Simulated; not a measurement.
# F9B6, r2SCAN: a self-consistent calculation at fixed positions

Program: an electronic-structure code (development build), plane waves with its own PAW datasets. The cell is disordered. It was generated, and needn't be a real material.

## Input

Lengths are in Å, energies in eV and positions fractional. Keys for the starting density, mixing and convergence are left out.

```yaml
crystal:
  lattice:
    - [5.187593, 0.142786, -1.161107]
    - [0.359814, 5.985756, -0.139354]
    - [-0.470102, -1.423324, 5.959384]
  atoms:
    - { symbol: F, position: [0.530855, 0.86956, 0.50128] }
    - { symbol: F, position: [0.165693, 0.034347, 0.796268] }
    - { symbol: F, position: [0.441634, 0.761684, 0.765819] }
    - { symbol: F, position: [0.389623, 0.504011, 0.453112] }
    - { symbol: F, position: [0.706014, 0.201166, 0.872742] }
    - { symbol: F, position: [0.838242, 0.862343, 0.812265] }
    - { symbol: B, position: [0.148734, 0.816569, 0.159562] }
    - { symbol: B, position: [0.004768, 0.297086, 0.242542] }
    - { symbol: B, position: [0.646542, 0.858761, 0.160552] }
    - { symbol: F, position: [0.968797, 0.522268, 0.761168] }
    - { symbol: F, position: [0.31351, 0.22805, 0.582239] }
    - { symbol: F, position: [0.406883, 0.203388, 0.158468] }
    - { symbol: B, position: [0.404419, 0.4824, 0.957671] }
    - { symbol: B, position: [0.814258, 0.169253, 0.527714] }
    - { symbol: B, position: [0.996496, 0.716605, 0.483812] }
kpoints:
  mp_grid: { grid: [4, 3, 3], shift: [0.5, 0.5, 0.5] }
magnetization:
  spin_polarized: false
scf:
  occupations: { method: fermi_dirac }
  lower_state_search: "off"
hamiltonian:
  pseudopotentials: { kind: paw }
  xc: r2scan
basis:
  ecutwfc: 500
```

## Result

- Free energy: -8184.7715 eV per cell, -545.6514 eV per atom (its zero depends on the PAW datasets)
- Energy extrapolated to zero smearing: -8184.5952 eV per cell
- Valence electrons: 81
- k-points at the start of the run: 18
- Spin: not polarised

Electrons near each atom are the smooth valence density's integral over a sphere (radii in Å: F 0.96, B 1.15). The spheres may overlap, only waves up to 11 Å⁻¹ are summed, and the values aren't ionic charges.

| Atom | Electrons |
|---|---|
| F 1 | 6.53 |
| F 2 | 6.50 |
| F 3 | 6.51 |
| F 4 | 6.51 |
| F 5 | 6.52 |
| F 6 | 6.51 |
| B 7 | 1.78 |
| B 8 | 1.74 |
| B 9 | 1.81 |
| F 10 | 6.55 |
| F 11 | 6.52 |
| F 12 | 6.55 |
| B 13 | 1.68 |
| B 14 | 1.70 |
| B 15 | 1.74 |

Long-wave Fourier components of the smooth valence density, as its integral over the cell times exp(-iG·r), in electrons:

| h k l | d, Å | Re | Im |
|---|---|---|---|
| 0 1 0 | 5.794 | 7.44 | -1.45 |
| 0 0 1 | 5.699 | -4.73 | 20.9 |
| 1 0 0 | 5.085 | -11.0 | -6.59 |
| 0 1 -1 | 4.671 | 11.5 | -8.20 |
| 1 0 -1 | 4.465 | 11.4 | 0.25 |
| 1 1 -1 | 3.950 | -0.34 | 2.38 |
| 1 1 0 | 3.852 | -8.11 | 4.28 |
| 1 -1 0 | 3.792 | 3.36 | 2.32 |
| 0 1 1 | 3.644 | -1.38 | 1.21 |
| 1 0 1 | 3.356 | 3.45 | 14.9 |
| 1 -1 -1 | 3.231 | -2.73 | -5.82 |
| 1 -1 1 | 3.087 | -5.46 | -10.6 |
| 0 2 0 | 2.897 | -7.17 | 0.93 |
| 0 2 -1 | 2.881 | -3.49 | -6.13 |

This state isn't known to be the ground state.
